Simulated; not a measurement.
# Bi4Pt6S4, r2SCAN: a self-consistent calculation at fixed positions

Program: an electronic-structure code (development build), plane waves with its own PAW datasets. The cell is a known structure type with other elements put in, at an estimated volume, with no exact symmetry. It was generated, and needn't be a real material.

## Input

Lengths are in Å, energies in eV and positions fractional. Keys for the starting density, mixing and convergence are left out.

```yaml
crystal:
  lattice:
    - [-4.14726417, 4.18426862, 4.21211143]
    - [4.17795042, -4.18051647, 4.23904654]
    - [4.18203563, 4.21528892, -4.20836028]
  atoms:
    - { symbol: Bi, position: [0.50808, 0.020652, 0.512798] }
    - { symbol: Bi, position: [0.975126, 0.969915, 0.004085] }
    - { symbol: Bi, position: [0.000545, 0.492326, 0.495181] }
    - { symbol: Bi, position: [0.495831, 0.510288, 0.004024] }
    - { symbol: Pt, position: [0.254722, 0.548741, 0.342279] }
    - { symbol: Pt, position: [0.735474, 0.933073, 0.23744] }
    - { symbol: Pt, position: [0.296819, 0.2316, 0.499302] }
    - { symbol: Pt, position: [0.20386, 0.747418, 0.973859] }
    - { symbol: Pt, position: [0.534911, 0.275452, 0.243211] }
    - { symbol: Pt, position: [0.978663, 0.224039, 0.791703] }
    - { symbol: S, position: [0.948024, 0.475564, 0.948197] }
    - { symbol: S, position: [0.999843, 0.989657, 0.544761] }
    - { symbol: S, position: [0.527021, 0.541418, 0.55531] }
    - { symbol: S, position: [0.468006, 0.991452, 0.914238] }
kpoints:
  mp_grid: { grid: [3, 3, 3], shift: [0.0, 0.5, 0.0] }
magnetization:
  spin_polarized: false
scf:
  occupations: { method: fermi_dirac }
  lower_state_search: "off"
hamiltonian:
  pseudopotentials: { kind: paw }
  xc: r2scan
basis:
  ecutwfc: 500
```

## Result

- Free energy: -128488.2373 eV per cell, -9177.7312 eV per atom (its zero depends on the PAW datasets)
- Energy extrapolated to zero smearing: -128488.1828 eV per cell
- Valence electrons: 192
- k-points at the start of the run: 14
- Spin: not polarised

Electrons near each atom are the smooth valence density's integral over a sphere (radii in Å: Bi 1.40, Pt 1.40, S 1.32). The spheres may overlap, only waves up to 11 Å⁻¹ are summed, and the values aren't ionic charges.

| Atom | Electrons |
|---|---|
| Bi 1 | 12.87 |
| Bi 2 | 12.79 |
| Bi 3 | 12.88 |
| Bi 4 | 12.81 |
| Pt 5 | 17.34 |
| Pt 6 | 17.18 |
| Pt 7 | 17.36 |
| Pt 8 | 17.29 |
| Pt 9 | 17.06 |
| Pt 10 | 17.85 |
| S 11 | 6.37 |
| S 12 | 5.85 |
| S 13 | 5.97 |
| S 14 | 5.38 |

Long-wave Fourier components of the smooth valence density, as its integral over the cell times exp(-iG·r), in electrons:

| h k l | d, Å | Re | Im |
|---|---|---|---|
| 0 1 0 | 5.965 | 0.92 | -17.7 |
| 1 0 0 | 5.960 | -1.96 | -21.0 |
| 0 1 -1 | 5.955 | 0.14 | 22.4 |
| 0 0 1 | 5.950 | -3.23 | -19.8 |
| 1 0 -1 | 5.922 | 6.39 | -18.6 |
| 1 -1 0 | 5.901 | -0.36 | 18.3 |
| 1 1 -1 | 4.226 | 2.89 | -9.09 |
| 1 -1 1 | 4.200 | 2.19 | -5.96 |
| 1 -1 -1 | 4.180 | 5.86 | 2.43 |
| 1 1 0 | 3.455 | 5.57 | 28.2 |
| 1 0 1 | 3.445 | 14.4 | 32.7 |
| 0 2 -1 | 3.443 | -19.9 | 25.5 |
| 0 1 1 | 3.440 | 11.1 | 25.2 |
| 1 1 -2 | 3.436 | -1.37 | -10.8 |

This state isn't known to be the ground state.
